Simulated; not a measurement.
# Ga4Ti2Er, PBE: a self-consistent calculation at fixed positions

Program: an electronic-structure code (development build), plane waves with its own PAW datasets. The cell is a slab in vacuum. It was generated, and needn't be a real material.

## Input

Lengths are in Å, energies in eV and positions fractional. Keys for the starting density, mixing and convergence are left out.

```yaml
crystal:
  lattice:
    - [5.451775, 0.0, 0.0]
    - [-2.7356, 4.706838, 0.0]
    - [0.0, 0.0, 15.822957]
  atoms:
    - { symbol: Ga, position: [0.533215, 0.689394, 0.257673] }
    - { symbol: Ga, position: [0.91829, 0.393282, 0.047471] }
    - { symbol: Ga, position: [0.388126, 0.173223, 0.25037] }
    - { symbol: Ga, position: [0.007251, 0.937433, 0.11747] }
    - { symbol: Ti, position: [0.488187, 0.903493, 0.101835] }
    - { symbol: Ti, position: [0.493499, 0.451641, 0.084663] }
    - { symbol: Er, position: [0.038197, 0.410995, 0.233394] }
kpoints:
  mp_grid: { grid: [4, 4, 1], shift: [0.5, 0.5, 0.0] }
magnetization:
  spin_polarized: false
scf:
  occupations: { method: fermi_dirac }
  lower_state_search: "off"
hamiltonian:
  pseudopotentials: { kind: paw }
  xc: pbe
basis:
  ecutwfc: 420
```

## Result

- Free energy: -32215.1391 eV per cell, -4602.1627 eV per atom (its zero depends on the PAW datasets)
- Energy extrapolated to zero smearing: -32214.7790 eV per cell
- Valence electrons: 98
- k-points at the start of the run: 8
- Spin: not polarised

Electrons near each atom are the smooth valence density's integral over a sphere (radii in Å: Ga 1.40, Ti 1.40, Er 1.40). The spheres may overlap, only waves up to 11 Å⁻¹ are summed, and the values aren't ionic charges.

| Atom | Electrons |
|---|---|
| Ga 1 | 12.16 |
| Ga 2 | 11.99 |
| Ga 3 | 11.99 |
| Ga 4 | 12.09 |
| Ti 5 | 10.86 |
| Ti 6 | 10.85 |
| Er 7 | 20.16 |

Long-wave Fourier components of the smooth valence density, as its integral over the cell times exp(-iG·r), in electrons:

| h k l | d, Å | Re | Im |
|---|---|---|---|
| 0 0 1 | 15.823 | 42.8 | -72.3 |
| 0 0 2 | 7.912 | -24.6 | -42.2 |
| 0 0 3 | 5.274 | -7.74 | 3.09 |
| 1 -1 0 | 4.722 | -3.90 | 10.8 |
| 1 0 0 | 4.713 | -0.14 | -5.40 |
| 0 1 0 | 4.707 | -13.9 | -9.09 |
| 1 -1 1 | 4.525 | 6.82 | 1.48 |
| 1 -1 -1 | 4.525 | -13.5 | 0.30 |
| 1 0 1 | 4.517 | -4.50 | 5.43 |
| 1 0 -1 | 4.517 | 12.4 | 1.30 |
| 0 1 1 | 4.511 | -9.99 | 6.74 |
| 0 1 -1 | 4.511 | 2.69 | -12.7 |
| 1 -1 2 | 4.055 | -1.58 | -10.0 |
| 1 -1 -2 | 4.055 | -2.84 | -8.73 |

This state isn't known to be the ground state.
